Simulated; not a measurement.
# Pr2K2Te4, PBE: a self-consistent calculation at fixed positions

Program: an electronic-structure code (development build), plane waves with its own PAW datasets. The cell matches entry 1533751 of the Crystallography Open Database, at 0.990 times its volume per atom.

## Input

Lengths are in Å, energies in eV and positions fractional. Keys for the starting density, mixing and convergence are left out.

```yaml
crystal:
  lattice:
    - [2.29067662, 1.32252655, 8.10446001]
    - [-2.29067662, 1.32252655, 8.10446001]
    - [0.0, -5.29008628, 16.20892002]
  atoms:
    - { symbol: Pr, position: [0.0, 0.0, 0.0], spin: 2.0 }
    - { symbol: Pr, position: [0.0, 0.0, 0.5], spin: 2.0 }
    - { symbol: K, position: [0.5, 0.5, 0.25], spin: 0.0 }
    - { symbol: K, position: [0.5, 0.5, 0.75], spin: 0.0 }
    - { symbol: Te, position: [0.26121, 0.26121, 0.130605], spin: 0.0 }
    - { symbol: Te, position: [0.26121, 0.26121, 0.630605], spin: 0.0 }
    - { symbol: Te, position: [0.73879, 0.73879, 0.369395], spin: 0.0 }
    - { symbol: Te, position: [0.73879, 0.73879, 0.869395], spin: 0.0 }
kpoints:
  mp_grid: { grid: [5, 5, 3], shift: [0.0, 0.0, 0.0] }
magnetization:
  spin_polarized: true
scf:
  occupations: { method: fermi_dirac }
hamiltonian:
  pseudopotentials: { kind: paw }
  xc: pbe
basis:
  ecutwfc: 420
```

## Result

- Free energy: -44875.8700 eV per cell, -5609.4837 eV per atom (its zero depends on the PAW datasets)
- Energy extrapolated to zero smearing: -44875.7075 eV per cell
- Valence electrons: 108
- k-points at the start of the run: 24
- Spin: collinear
- Total spin moment of the cell: about 4.0 μB

Electrons near each atom are the smooth valence density's integral over a sphere (radii in Å: Pr 1.40, K 1.40, Te 1.40). The spheres may overlap, only waves up to 11 Å⁻¹ are summed, and the values aren't ionic charges. The spin moments are the program's own, from other spheres that don't overlap.

| Atom | Electrons | Spin moment, μB |
|---|---|---|
| Pr 1 | 10.36 | 2.09 |
| Pr 2 | 10.36 | 2.09 |
| K 3 | 7.84 | -0.01 |
| K 4 | 7.84 | -0.01 |
| Te 5 | 14.22 | -0.06 |
| Te 6 | 14.22 | -0.06 |
| Te 7 | 14.22 | -0.06 |
| Te 8 | 14.22 | -0.06 |

Long-wave Fourier components of the smooth valence density, as its integral over the cell times exp(-iG·r), in electrons:

| h k l | d, Å | Re | Im |
|---|---|---|---|
| 1 1 2 | 8.104 | 18.8 | 0.00 |
| 2 2 4 | 4.052 | -14.8 | 0.00 |
| 0 0 2 | 3.916 | -0.45 | 0.00 |
| 0 1 0 | 3.916 | -0.45 | 0.00 |
| 1 0 0 | 3.916 | -0.45 | 0.00 |
| 1 1 0 | 3.772 | -17.9 | 0.00 |
| 0 1 2 | 3.772 | -17.9 | 0.00 |
| 1 0 2 | 3.772 | -17.9 | 0.00 |
| 1 2 2 | 3.322 | 63.2 | 0.00 |
| 2 1 2 | 3.322 | 63.2 | 0.00 |
| 1 1 4 | 3.322 | 63.2 | 0.00 |
| 2 2 2 | 3.074 | -12.0 | 0.00 |
| 1 2 4 | 3.074 | -12.0 | 0.00 |
| 2 1 4 | 3.074 | -12.0 | 0.00 |

This state isn't known to be the ground state. An open f shell has many self-consistent states, and a run often ends in a higher one.
